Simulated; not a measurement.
# Cs2Ca2Zn2Te6, a composed functional: a self-consistent calculation at fixed positions

Program: an electronic-structure code (development build), plane waves with its own PAW datasets. The cell is a known structure type with other elements put in, then strained and with its atoms displaced. It was generated, and needn't be a real material.

## Input

Lengths are in Å, energies in eV and positions fractional. Keys for the starting density, mixing and convergence are left out.

```yaml
crystal:
  lattice:
    - [4.373883, 0.139918, -0.01272]
    - [1.92387, -8.362664, 0.028834]
    - [0.03375, 0.049666, -11.336759]
  atoms:
    - { symbol: Cs, position: [0.696178, 0.49429, 0.736173] }
    - { symbol: Cs, position: [0.14537, 0.496351, 0.245846] }
    - { symbol: Ca, position: [0.005251, 0.015132, 0.016488] }
    - { symbol: Ca, position: [0.017774, 0.991125, 0.497384] }
    - { symbol: Zn, position: [0.467389, 0.071457, 0.754884] }
    - { symbol: Zn, position: [0.497494, 0.924351, 0.273001] }
    - { symbol: Te, position: [0.327531, 0.245122, 0.958149] }
    - { symbol: Te, position: [0.62985, 0.757111, 0.460468] }
    - { symbol: Te, position: [0.634398, 0.770122, 0.049085] }
    - { symbol: Te, position: [0.417512, 0.231093, 0.571088] }
    - { symbol: Te, position: [0.035847, 0.879898, 0.769072] }
    - { symbol: Te, position: [0.954566, 0.091904, 0.248453] }
kpoints:
  mp_grid: { grid: [4, 2, 2], shift: [0.5, 0.5, 0.5] }
magnetization:
  spin_polarized: false
scf:
  occupations: { method: gaussian, width: 0.0172 }
  lower_state_search: "off"
hamiltonian:
  pseudopotentials: { kind: paw }
  xc: { exchange: pbe, correlation: lyp }
basis:
  ecutwfc: 420
```

## Result

- Free energy: -63471.8913 eV per cell, -5289.3243 eV per atom (its zero depends on the PAW datasets)
- Energy extrapolated to zero smearing: -63471.8913 eV per cell
- Valence electrons: 158
- k-points at the start of the run: 8
- Spin: not polarised

Electrons near each atom are the smooth valence density's integral over a sphere (radii in Å: Cs 1.40, Ca 1.40, Zn 1.40, Te 1.40). The spheres may overlap, only waves up to 11 Å⁻¹ are summed, and the values aren't ionic charges.

| Atom | Electrons |
|---|---|
| Cs 1 | 6.69 |
| Cs 2 | 6.68 |
| Ca 3 | 8.72 |
| Ca 4 | 8.56 |
| Zn 5 | 11.29 |
| Zn 6 | 11.30 |
| Te 7 | 14.20 |
| Te 8 | 14.25 |
| Te 9 | 14.13 |
| Te 10 | 14.25 |
| Te 11 | 14.18 |
| Te 12 | 14.34 |

Long-wave Fourier components of the smooth valence density, as its integral over the cell times exp(-iG·r), in electrons:

| h k l | d, Å | Re | Im |
|---|---|---|---|
| 0 0 1 | 11.336 | 0.86 | 1.07 |
| 0 1 0 | 8.420 | 51.0 | 1.50 |
| 0 1 -1 | 6.786 | -9.37 | -0.11 |
| 0 1 1 | 6.733 | 10.6 | -4.66 |
| 0 0 2 | 5.668 | -0.51 | -1.34 |
| 0 1 -2 | 4.720 | -2.84 | -2.42 |
| 0 1 2 | 4.684 | -14.2 | 4.39 |
| 1 0 0 | 4.294 | -12.8 | -0.58 |
| 0 2 0 | 4.210 | -6.04 | 1.78 |
| 1 1 0 | 4.164 | -20.2 | -1.38 |
| 1 0 1 | 4.026 | 16.5 | -11.6 |
| 1 0 -1 | 4.005 | -2.42 | 1.62 |
| 0 2 -1 | 3.957 | 3.34 | 7.32 |
| 0 2 1 | 3.936 | -5.90 | -4.57 |

This state isn't known to be the ground state.
